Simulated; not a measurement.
# BO4GeLiBe2Cr4, a composed functional: a self-consistent calculation at fixed positions

Program: an electronic-structure code (development build), plane waves with its own PAW datasets. The cell is a stack of two films. It was generated, and needn't be a real material.

## Input

Lengths are in Å, energies in eV and positions fractional. Keys for the starting density, mixing and convergence are left out.

```yaml
crystal:
  lattice:
    - [4.636988, 0.055785, 0.007105]
    - [2.271613, 3.877463, -0.001848]
    - [0.012804, -0.011096, 8.176337]
  atoms:
    - { symbol: B, position: [0.196443, 0.929232, 0.233661] }
    - { symbol: O, position: [0.453409, 0.624753, 0.228458] }
    - { symbol: O, position: [0.884181, 0.947488, 0.1963] }
    - { symbol: O, position: [0.267443, 0.12553, 0.091633] }
    - { symbol: O, position: [0.136453, 0.144993, 0.373907] }
    - { symbol: Ge, position: [0.537886, 0.296665, 0.097121] }
    - { symbol: Li, position: [0.864429, 0.611388, 0.341762] }
    - { symbol: Be, position: [0.227127, 0.893186, 0.598828] }
    - { symbol: Be, position: [0.551213, 0.222766, 0.703803] }
    - { symbol: Cr, position: [0.050739, 0.733325, 0.871013] }
    - { symbol: Cr, position: [0.86462, 0.598369, 0.649086] }
    - { symbol: Cr, position: [0.063475, 0.230693, 0.864415] }
    - { symbol: Cr, position: [0.539672, 0.765414, 0.871179] }
kpoints:
  mp_grid: { grid: [5, 5, 3], shift: [0.5, 0.5, 0.5] }
magnetization:
  spin_polarized: false
scf:
  occupations: { method: fermi_dirac, width: 0.0728 }
  lower_state_search: "off"
hamiltonian:
  pseudopotentials: { kind: paw }
  xc: { exchange: r2scan, correlation: pbesol }
basis:
  ecutwfc: 500
```

## Result

- Free energy: -20678.9014 eV per cell, -1590.6847 eV per atom (its zero depends on the PAW datasets)
- Energy extrapolated to zero smearing: -20678.8428 eV per cell
- Valence electrons: 104
- k-points at the start of the run: 38
- Spin: not polarised

Electrons near each atom are the smooth valence density's integral over a sphere (radii in Å: B 1.15, O 0.95, Ge 1.40, Li 1.40, Be 1.31, Cr 1.40). The spheres may overlap, only waves up to 11 Å⁻¹ are summed, and the values aren't ionic charges.

| Atom | Electrons |
|---|---|
| B 1 | 5.84 |
| O 2 | 6.18 |
| O 3 | 5.98 |
| O 4 | 5.91 |
| O 5 | 5.85 |
| Ge 6 | 14.65 |
| Li 7 | 3.47 |
| Be 8 | 1.69 |
| Be 9 | 1.76 |
| Cr 10 | 14.11 |
| Cr 11 | 13.78 |
| Cr 12 | 14.42 |
| Cr 13 | 14.21 |

Long-wave Fourier components of the smooth valence density, as its integral over the cell times exp(-iG·r), in electrons:

| h k l | d, Å | Re | Im |
|---|---|---|---|
| 0 0 1 | 8.176 | 30.1 | 11.3 |
| 0 0 2 | 4.088 | -12.7 | 8.53 |
| 1 0 0 | 3.973 | 9.40 | -1.80 |
| 1 1 0 | 3.972 | -7.50 | -10.7 |
| 0 1 0 | 3.850 | -2.12 | 6.04 |
| 1 0 1 | 3.579 | -13.8 | 8.75 |
| 1 1 1 | 3.575 | 16.2 | -12.4 |
| 1 1 -1 | 3.571 | -2.09 | 21.8 |
| 1 0 -1 | 3.567 | -3.96 | -21.9 |
| 0 1 -1 | 3.487 | 20.7 | 4.53 |
| 0 1 1 | 3.479 | -9.86 | -12.7 |
| 1 0 2 | 2.855 | 6.30 | 11.0 |
| 1 1 2 | 2.851 | 15.8 | 1.11 |
| 1 1 -2 | 2.847 | -19.3 | 4.94 |

This state isn't known to be the ground state.
